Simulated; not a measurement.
# Co2C3, LDA: a self-consistent calculation at fixed positions

Program: an electronic-structure code (development build), plane waves with its own PAW datasets. The cell is a known structure type with other elements put in, then strained and with its atoms displaced. It was generated, and needn't be a real material.

## Input

Lengths are in Å, energies in eV and positions fractional. Keys for the starting density, mixing and convergence are left out.

```yaml
crystal:
  lattice:
    - [2.180332, 2.122804, -0.001345]
    - [2.178445, -2.120864, 0.002342]
    - [-1.108123, 0.003299, -4.350004]
  atoms:
    - { symbol: Co, position: [0.827258, 0.802569, 0.210667] }
    - { symbol: Co, position: [0.197545, 0.196804, 0.799682] }
    - { symbol: C, position: [0.307088, 0.308238, 0.266316] }
    - { symbol: C, position: [0.690633, 0.701542, 0.746659] }
    - { symbol: C, position: [0.503488, 0.491284, 0.493433] }
kpoints:
  mp_grid: { grid: [6, 6, 4], shift: [0.5, 0.5, 0.0] }
magnetization:
  spin_polarized: false
scf:
  occupations: { method: fermi_dirac }
  lower_state_search: "off"
hamiltonian:
  pseudopotentials: { kind: paw }
  xc: lda
basis:
  ecutwfc: 420
```

## Result

- Free energy: -10848.8556 eV per cell, -2169.7711 eV per atom (its zero depends on the PAW datasets)
- Energy extrapolated to zero smearing: -10848.8092 eV per cell
- Valence electrons: 46
- k-points at the start of the run: 72
- Spin: not polarised

Electrons near each atom are the smooth valence density's integral over a sphere (radii in Å: Co 1.39, C 1.06). The spheres may overlap, only waves up to 11 Å⁻¹ are summed, and the values aren't ionic charges.

| Atom | Electrons |
|---|---|
| Co 1 | 17.14 |
| Co 2 | 17.11 |
| C 3 | 4.72 |
| C 4 | 4.44 |
| C 5 | 5.37 |

Long-wave Fourier components of the smooth valence density, as its integral over the cell times exp(-iG·r), in electrons:

| h k l | d, Å | Re | Im |
|---|---|---|---|
| 0 0 1 | 4.350 | 4.66 | -0.38 |
| 1 0 0 | 2.996 | 5.96 | -0.77 |
| 0 1 0 | 2.992 | 4.36 | -0.08 |
| 0 1 -1 | 2.697 | -13.3 | -0.62 |
| 1 0 -1 | 2.696 | -12.3 | 0.90 |
| 1 0 1 | 2.288 | 19.7 | -2.17 |
| 0 1 1 | 2.284 | 19.9 | -0.22 |
| 0 0 2 | 2.175 | -18.8 | 1.54 |
| 1 -1 0 | 2.122 | 24.3 | -1.61 |
| 1 1 -1 | 2.116 | -20.3 | 0.69 |
| 1 1 0 | 2.112 | -15.4 | 1.27 |
| 0 1 -2 | 1.928 | -15.2 | -0.86 |
| 1 0 -2 | 1.927 | -16.0 | 0.43 |
| 1 -1 1 | 1.908 | 2.24 | -0.44 |

This state isn't known to be the ground state.
